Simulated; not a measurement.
# TiF6Mg, r2SCAN with spin-orbit coupling: a self-consistent calculation at fixed positions

Program: an electronic-structure code (development build), plane waves with its own PAW datasets. The cell is a known structure type with other elements put in, at an estimated volume. It was generated, and needn't be a real material.

## Input

Lengths are in Å, energies in eV and positions fractional. Keys for the starting density, mixing and convergence are left out.

```yaml
crystal:
  lattice:
    - [5.104113, 0.0, 0.0]
    - [-2.552057, 4.420296, 0.0]
    - [0.0, -2.946861, 4.392284]
  atoms:
    - { symbol: Ti, position: [0.0, 0.0, 0.0], spin: 1, spin_axis: [0.0, -0.55714, 0.83042] }
    - { symbol: F, position: [0.245, 0.9, 0.76] }
    - { symbol: F, position: [0.86, 0.105, 0.76] }
    - { symbol: F, position: [0.655, 0.515, 0.76] }
    - { symbol: F, position: [0.755, 0.1, 0.24] }
    - { symbol: F, position: [0.14, 0.895, 0.24] }
    - { symbol: F, position: [0.345, 0.485, 0.24] }
    - { symbol: Mg, position: [0.5, 0.0, 0.5] }
kpoints:
  mp_grid: { grid: [4, 5, 4], shift: [0.0, 0.5, 0.0] }
magnetization:
  noncollinear: true
  spin_orbit: true
scf:
  occupations: { method: fermi_dirac }
hamiltonian:
  pseudopotentials: { kind: paw_fr }
  xc: r2scan
basis:
  ecutwfc: 500
```

## Result

- Free energy: -9300.9051 eV per cell, -1162.6131 eV per atom (its zero depends on the PAW datasets)
- Energy extrapolated to zero smearing: -9300.9051 eV per cell
- Valence electrons: 64
- k-points at the start of the run: 42
- Spin: spinor wavefunctions, with every site's spin moment under 0.01 μB

Electrons near each atom are the smooth valence density's integral over a sphere (radii in Å: Ti 1.40, F 0.96, Mg 1.40). The spheres may overlap, only waves up to 11 Å⁻¹ are summed, and the values aren't ionic charges.

| Atom | Electrons |
|---|---|
| Ti 1 | 12.51 |
| F 2 | 6.79 |
| F 3 | 6.79 |
| F 4 | 6.79 |
| F 5 | 6.79 |
| F 6 | 6.79 |
| F 7 | 6.79 |
| Mg 8 | 9.97 |

Long-wave Fourier components of the smooth valence density, as its integral over the cell times exp(-iG·r), in electrons:

| h k l | d, Å | Re | Im |
|---|---|---|---|
| 0 0 1 | 4.392 | 3.15 | 0.00 |
| 0 1 -1 | 4.191 | 2.01 | 0.00 |
| 1 -1 0 | 4.191 | 2.01 | 0.00 |
| 1 0 0 | 4.191 | 2.01 | 0.00 |
| 0 1 0 | 3.671 | 22.8 | 0.00 |
| 1 -1 1 | 3.671 | 22.8 | 0.00 |
| 1 0 -1 | 3.671 | 22.8 | 0.00 |
| 1 -1 -1 | 2.641 | 7.00 | 0.00 |
| 1 0 1 | 2.641 | 7.00 | 0.00 |
| 0 1 -2 | 2.641 | 7.00 | 0.00 |
| 1 -2 1 | 2.552 | -0.34 | 0.00 |
| 1 1 -1 | 2.552 | -0.34 | 0.00 |
| 2 -1 0 | 2.552 | -0.34 | 0.00 |
| 0 1 1 | 2.264 | -1.02 | 0.00 |

This state isn't known to be the ground state.
